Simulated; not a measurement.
# Mg3N6Be6, a composed functional: a self-consistent calculation at fixed positions

Program: an electronic-structure code (development build), plane waves with its own PAW datasets. The cell is a slab in vacuum. It was generated, and needn't be a real material.

## Input

Lengths are in Å, energies in eV and positions fractional. Keys for the starting density, mixing and convergence are left out.

```yaml
crystal:
  lattice:
    - [2.979424, 0.0, 0.0]
    - [1.509875, -2.599743, 0.0]
    - [0.0, 0.0, 27.654574]
  atoms:
    - { symbol: Mg, position: [0.058259, 0.959264, 0.024165] }
    - { symbol: Mg, position: [0.986316, 0.067331, 0.217059] }
    - { symbol: Mg, position: [0.061012, 0.011024, 0.394408] }
    - { symbol: "N", position: [0.389393, 0.325898, 0.077353] }
    - { symbol: "N", position: [0.331844, 0.293526, 0.266314] }
    - { symbol: "N", position: [0.225733, 0.397018, 0.449842] }
    - { symbol: "N", position: [0.668845, 0.624553, 0.1618] }
    - { symbol: "N", position: [0.694293, 0.6886, 0.347081] }
    - { symbol: "N", position: [0.685365, 0.678023, 0.533124] }
    - { symbol: Be, position: [0.406742, 0.300306, 0.143899] }
    - { symbol: Be, position: [0.361548, 0.384833, 0.333928] }
    - { symbol: Be, position: [0.314745, 0.385442, 0.511253] }
    - { symbol: Be, position: [0.707092, 0.697229, 0.090859] }
    - { symbol: Be, position: [0.59934, 0.738243, 0.282329] }
    - { symbol: Be, position: [0.635004, 0.741675, 0.468653] }
kpoints:
  mp_grid: { grid: [7, 7, 1], shift: [0.0, 0.0, 0.0] }
magnetization:
  spin_polarized: false
scf:
  occupations: { method: fermi_dirac }
  lower_state_search: "off"
hamiltonian:
  pseudopotentials: { kind: paw }
  xc: { exchange: r2scan, correlation: pbe }
basis:
  ecutwfc: 500
```

## Result

- Free energy: -8660.2698 eV per cell, -577.3513 eV per atom (its zero depends on the PAW datasets)
- Energy extrapolated to zero smearing: -8660.2111 eV per cell
- Valence electrons: 72
- k-points at the start of the run: 25
- Spin: not polarised

Electrons near each atom are the smooth valence density's integral over a sphere (radii in Å: Mg 1.40, N 1.02, Be 1.31). The spheres may overlap, only waves up to 11 Å⁻¹ are summed, and the values aren't ionic charges.

| Atom | Electrons |
|---|---|
| Mg 1 | 9.13 |
| Mg 2 | 9.61 |
| Mg 3 | 9.66 |
| N 4 | 5.14 |
| N 5 | 5.21 |
| N 6 | 5.15 |
| N 7 | 5.10 |
| N 8 | 5.21 |
| N 9 | 4.76 |
| Be 10 | 3.39 |
| Be 11 | 3.46 |
| Be 12 | 3.28 |
| Be 13 | 3.29 |
| Be 14 | 3.73 |
| Be 15 | 3.60 |

Long-wave Fourier components of the smooth valence density, as the integral over the cell of the density times exp(-iG·r), in electrons:

| h k l | d, Å | Re | Im |
|---|---|---|---|
| 0 0 1 | 27.655 | -4.35 | -39.9 |
| 0 0 2 | 13.827 | 6.52 | -0.10 |
| 0 0 3 | 9.218 | -0.32 | -9.65 |
| 0 0 4 | 6.914 | 6.72 | -0.96 |
| 0 0 5 | 5.531 | 10.4 | -6.98 |
| 0 0 6 | 4.609 | -1.13 | -17.5 |
| 0 0 7 | 3.951 | -3.89 | 1.42 |
| 0 0 8 | 3.457 | 2.52 | -7.01 |
| 0 0 9 | 3.073 | 0.52 | -3.03 |
| 0 0 10 | 2.765 | -1.76 | -5.15 |
| 0 1 0 | 2.600 | 8.81 | -1.17 |
| 1 1 0 | 2.594 | 7.61 | -5.59 |
| 0 1 1 | 2.588 | 0.78 | -7.88 |
| 0 1 -1 | 2.588 | 8.38 | 3.68 |

This state isn't known to be the ground state.
